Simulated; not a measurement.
# ZrRb2Cl6, PBE: a self-consistent calculation at fixed positions

Program: an electronic-structure code (development build), plane waves with its own PAW datasets. The cell is strained, with displaced atoms. It was generated, and needn't be a real material.

## Input

Lengths are in Å, energies in eV and positions fractional. Keys for the starting density, mixing and convergence are left out.

```yaml
crystal:
  lattice:
    - [0.005425, 4.852434, 4.999898]
    - [4.892333, 0.01467, 4.990654]
    - [4.951089, 4.901945, -0.044086]
  atoms:
    - { symbol: Zr, position: [0.003862, 0.986497, 0.004203] }
    - { symbol: Rb, position: [0.276495, 0.249389, 0.239905] }
    - { symbol: Rb, position: [0.765384, 0.757945, 0.737667] }
    - { symbol: Cl, position: [0.75125, 0.233986, 0.245729] }
    - { symbol: Cl, position: [0.232828, 0.773219, 0.241914] }
    - { symbol: Cl, position: [0.213943, 0.7835, 0.764609] }
    - { symbol: Cl, position: [0.756094, 0.250147, 0.765144] }
    - { symbol: Cl, position: [0.259309, 0.203905, 0.75583] }
    - { symbol: Cl, position: [0.775976, 0.758837, 0.243909] }
kpoints:
  mp_grid: { grid: [3, 3, 3], shift: [0.0, 0.0, 0.5] }
magnetization:
  spin_polarized: false
scf:
  occupations: { method: fermi_dirac, width: 0.0278 }
  lower_state_search: "off"
hamiltonian:
  pseudopotentials: { kind: paw }
  xc: pbe
basis:
  ecutwfc: 420
```

## Result

- Free energy: -17211.5814 eV per cell, -1912.3979 eV per atom (its zero depends on the PAW datasets)
- Energy extrapolated to zero smearing: -17211.5814 eV per cell
- Valence electrons: 72
- k-points at the start of the run: 14
- Spin: not polarised

Electrons near each atom are the smooth valence density's integral over a sphere (radii in Å: Zr 1.40, Rb 1.40, Cl 1.28). The spheres may overlap, only waves up to 11 Å⁻¹ are summed, and the values aren't ionic charges.

| Atom | Electrons |
|---|---|
| Zr 1 | 10.64 |
| Rb 2 | 7.45 |
| Rb 3 | 7.45 |
| Cl 4 | 6.30 |
| Cl 5 | 6.35 |
| Cl 6 | 6.41 |
| Cl 7 | 6.31 |
| Cl 8 | 6.32 |
| Cl 9 | 6.35 |

Long-wave Fourier components of the smooth valence density, as the integral over the cell of the density times exp(-iG·r), in electrons:

| h k l | d, Å | Re | Im |
|---|---|---|---|
| 0 0 1 | 5.756 | 11.3 | -0.30 |
| 1 1 1 | 5.689 | 13.8 | 0.22 |
| 1 0 0 | 5.679 | 11.7 | 0.01 |
| 0 1 0 | 5.665 | 14.4 | 0.73 |
| 1 1 0 | 5.017 | 7.38 | 2.66 |
| 0 1 1 | 4.918 | 7.03 | 1.08 |
| 1 0 1 | 4.870 | 6.91 | -0.17 |
| 1 0 -1 | 3.531 | 8.36 | -1.75 |
| 0 1 -1 | 3.506 | 8.46 | -0.87 |
| 1 2 1 | 3.494 | 8.97 | -2.09 |
| 1 1 2 | 3.483 | 8.33 | 0.79 |
| 2 1 1 | 3.482 | 8.27 | 0.14 |
| 1 -1 0 | 3.438 | 8.30 | -5.92 |
| 1 1 -1 | 3.030 | 4.69 | 0.54 |

This state isn't known to be the ground state.
